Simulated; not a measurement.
# Fe2Cr2O8, PBE +U: a self-consistent calculation at fixed positions

Program: an electronic-structure code (development build), plane waves with its own PAW datasets. The cell is a known structure type with other elements put in, at an estimated volume. It was generated, and needn't be a real material.

## Input

Lengths are in Å, energies in eV and positions fractional. Keys for the starting density, mixing and convergence are left out.

```yaml
crystal:
  lattice:
    - [4.56081636, 0.0, 0.0]
    - [0.0, 5.57044774, 0.0]
    - [-0.02580366, 0.0, 4.75296647]
  atoms:
    - { symbol: Fe, position: [0.0, 0.8119, 0.25], spin: -4.0 }
    - { symbol: Fe, position: [0.0, 0.1881, 0.75], spin: -4.0 }
    - { symbol: Cr, position: [0.5, 0.69182, 0.75], spin: 3.0 }
    - { symbol: Cr, position: [0.5, 0.30818, 0.25], spin: 3.0 }
    - { symbol: O, position: [0.2538, 0.6236, 0.4014] }
    - { symbol: O, position: [0.7462, 0.6236, 0.0986] }
    - { symbol: O, position: [0.7462, 0.3764, 0.5986] }
    - { symbol: O, position: [0.2538, 0.3764, 0.9014] }
    - { symbol: O, position: [0.7835, 0.895, 0.5603] }
    - { symbol: O, position: [0.2165, 0.895, 0.9397] }
    - { symbol: O, position: [0.2165, 0.105, 0.4397] }
    - { symbol: O, position: [0.7835, 0.105, 0.0603] }
kpoints:
  mp_grid: { grid: [4, 3, 4], shift: [0.5, 0.5, 0.5] }
magnetization:
  spin_polarized: true
scf:
  occupations: { method: fermi_dirac }
hamiltonian:
  pseudopotentials: { kind: paw }
  xc: pbe
  hubbard:
    projectors: all-electron-ortho-atomic
    sites:
      - { species: Cr, l: d, u_eff: 2.01 }
      - { species: Fe, l: d, u_eff: 5.46 }
basis:
  ecutwfc: 420
```

## Result

- Free energy: -20241.2263 eV per cell, -1686.7689 eV per atom (its zero depends on the PAW datasets)
- Energy extrapolated to zero smearing: -20241.1443 eV per cell
- Valence electrons: 108
- k-points at the start of the run: 16
- Spin: collinear
- Total spin moment of the cell: about -12.0 μB

Electrons near each atom are the smooth valence density's integral over a sphere (radii in Å: Fe 1.40, Cr 1.40, O 0.95). The spheres may overlap, only waves up to 11 Å⁻¹ are summed, and the values aren't ionic charges. The spin moments are the program's own, from other spheres that don't overlap.

| Atom | Electrons | Spin moment, μB |
|---|---|---|
| Fe 1 | 17.38 | -3.14 |
| Fe 2 | 17.38 | -3.14 |
| Cr 3 | 13.58 | -2.29 |
| Cr 4 | 13.58 | -2.29 |
| O 5 | 5.71 | 0.05 |
| O 6 | 5.71 | 0.05 |
| O 7 | 5.71 | 0.05 |
| O 8 | 5.71 | 0.05 |
| O 9 | 5.67 | 0.18 |
| O 10 | 5.67 | 0.18 |
| O 11 | 5.67 | 0.18 |
| O 12 | 5.67 | 0.18 |

Long-wave Fourier components of the smooth valence density, as its integral over the cell times exp(-iG·r), in electrons:

| h k l | d, Å | Re | Im |
|---|---|---|---|
| 0 1 0 | 5.570 | 3.72 | 0.00 |
| 1 0 0 | 4.561 | 7.93 | 0.00 |
| 0 1 1 | 3.616 | 7.02 | 0.00 |
| 0 1 -1 | 3.616 | -7.02 | 0.00 |
| 1 1 0 | 3.529 | 19.8 | 0.00 |
| 1 -1 0 | 3.529 | 19.8 | 0.00 |
| 1 1 -1 | 2.839 | -35.7 | 0.00 |
| 1 -1 -1 | 2.839 | 35.7 | 0.00 |
| 1 1 1 | 2.828 | 35.1 | 0.00 |
| 1 -1 1 | 2.828 | -35.1 | 0.00 |
| 0 2 0 | 2.785 | -23.8 | 0.00 |
| 0 2 1 | 2.403 | 10.0 | 0.00 |
| 0 2 -1 | 2.403 | -10.0 | 0.00 |
| 1 2 0 | 2.377 | -1.28 | 0.00 |

This state isn't known to be the ground state.
